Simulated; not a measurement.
# Ag9S3I3, PBE: a self-consistent calculation at fixed positions

Program: an electronic-structure code (development build), plane waves with its own PAW datasets. The cell is a slab in vacuum. It was generated, and needn't be a real material.

## Input

Lengths are in Å, energies in eV and positions fractional. Keys for the starting density, mixing and convergence are left out.

```yaml
crystal:
  lattice:
    - [4.889944, 0.0, 0.0]
    - [0.023022, 4.842557, 0.0]
    - [0.0, 0.0, 24.607781]
  atoms:
    - { symbol: Ag, position: [0.543405, 0.897947, 0.146902] }
    - { symbol: Ag, position: [0.545232, 0.924517, 0.352079] }
    - { symbol: Ag, position: [0.529377, 0.920327, 0.553273] }
    - { symbol: Ag, position: [0.045684, 0.51426, 0.126125] }
    - { symbol: Ag, position: [0.012542, 0.565483, 0.328456] }
    - { symbol: Ag, position: [0.001474, 0.543154, 0.524811] }
    - { symbol: Ag, position: [0.8845, 0.031803, 0.052252] }
    - { symbol: Ag, position: [0.908379, 0.018751, 0.25639] }
    - { symbol: Ag, position: [0.889669, 0.046498, 0.45232] }
    - { symbol: S, position: [0.013811, 0.04387, 0.15815] }
    - { symbol: S, position: [0.036018, 0.027596, 0.357544] }
    - { symbol: S, position: [0.040925, 0.048627, 0.559591] }
    - { symbol: I, position: [0.493604, 0.504836, 0.048362] }
    - { symbol: I, position: [0.503552, 0.517583, 0.248166] }
    - { symbol: I, position: [0.523594, 0.518157, 0.447953] }
kpoints:
  mp_grid: { grid: [4, 4, 1], shift: [0.0, 0.0, 0.0] }
magnetization:
  spin_polarized: false
scf:
  occupations: { method: fermi_dirac }
  lower_state_search: "off"
hamiltonian:
  pseudopotentials: { kind: paw }
  xc: pbe
basis:
  ecutwfc: 420
```

## Result

- Free energy: -93560.0275 eV per cell, -6237.3352 eV per atom (its zero depends on the PAW datasets)
- Energy extrapolated to zero smearing: -93560.0104 eV per cell
- Valence electrons: 240
- k-points at the start of the run: 10
- Spin: not polarised

Electrons near each atom are the smooth valence density's integral over a sphere (radii in Å: Ag 1.40, S 1.32, I 1.40). The spheres may overlap, only waves up to 11 Å⁻¹ are summed, and the values aren't ionic charges.

| Atom | Electrons |
|---|---|
| Ag 1 | 17.99 |
| Ag 2 | 18.02 |
| Ag 3 | 17.95 |
| Ag 4 | 18.01 |
| Ag 5 | 18.04 |
| Ag 6 | 17.97 |
| Ag 7 | 17.85 |
| Ag 8 | 18.00 |
| Ag 9 | 18.01 |
| S 10 | 5.41 |
| S 11 | 5.49 |
| S 12 | 5.28 |
| I 13 | 15.05 |
| I 14 | 15.06 |
| I 15 | 15.08 |

Long-wave Fourier components of the smooth valence density, as its integral over the cell times exp(-iG·r), in electrons:

| h k l | d, Å | Re | Im |
|---|---|---|---|
| 0 0 1 | 24.608 | -38.7 | -116 |
| 0 0 2 | 12.304 | 33.5 | -23.0 |
| 0 0 3 | 8.203 | -22.1 | -19.5 |
| 0 0 4 | 6.152 | 8.83 | -47.6 |
| 0 0 5 | 4.922 | -31.1 | 7.59 |
| 1 0 0 | 4.890 | 10.7 | 34.7 |
| 0 1 0 | 4.843 | 14.0 | 27.2 |
| 1 0 1 | 4.796 | 13.4 | -13.6 |
| 1 0 -1 | 4.796 | -20.5 | 1.03 |
| 0 1 1 | 4.751 | 5.48 | -14.6 |
| 0 1 -1 | 4.751 | -21.8 | -6.56 |
| 1 0 2 | 4.544 | -2.58 | 9.59 |
| 1 0 -2 | 4.544 | 4.25 | 8.07 |
| 0 1 2 | 4.506 | 1.62 | -3.96 |

This state isn't known to be the ground state.
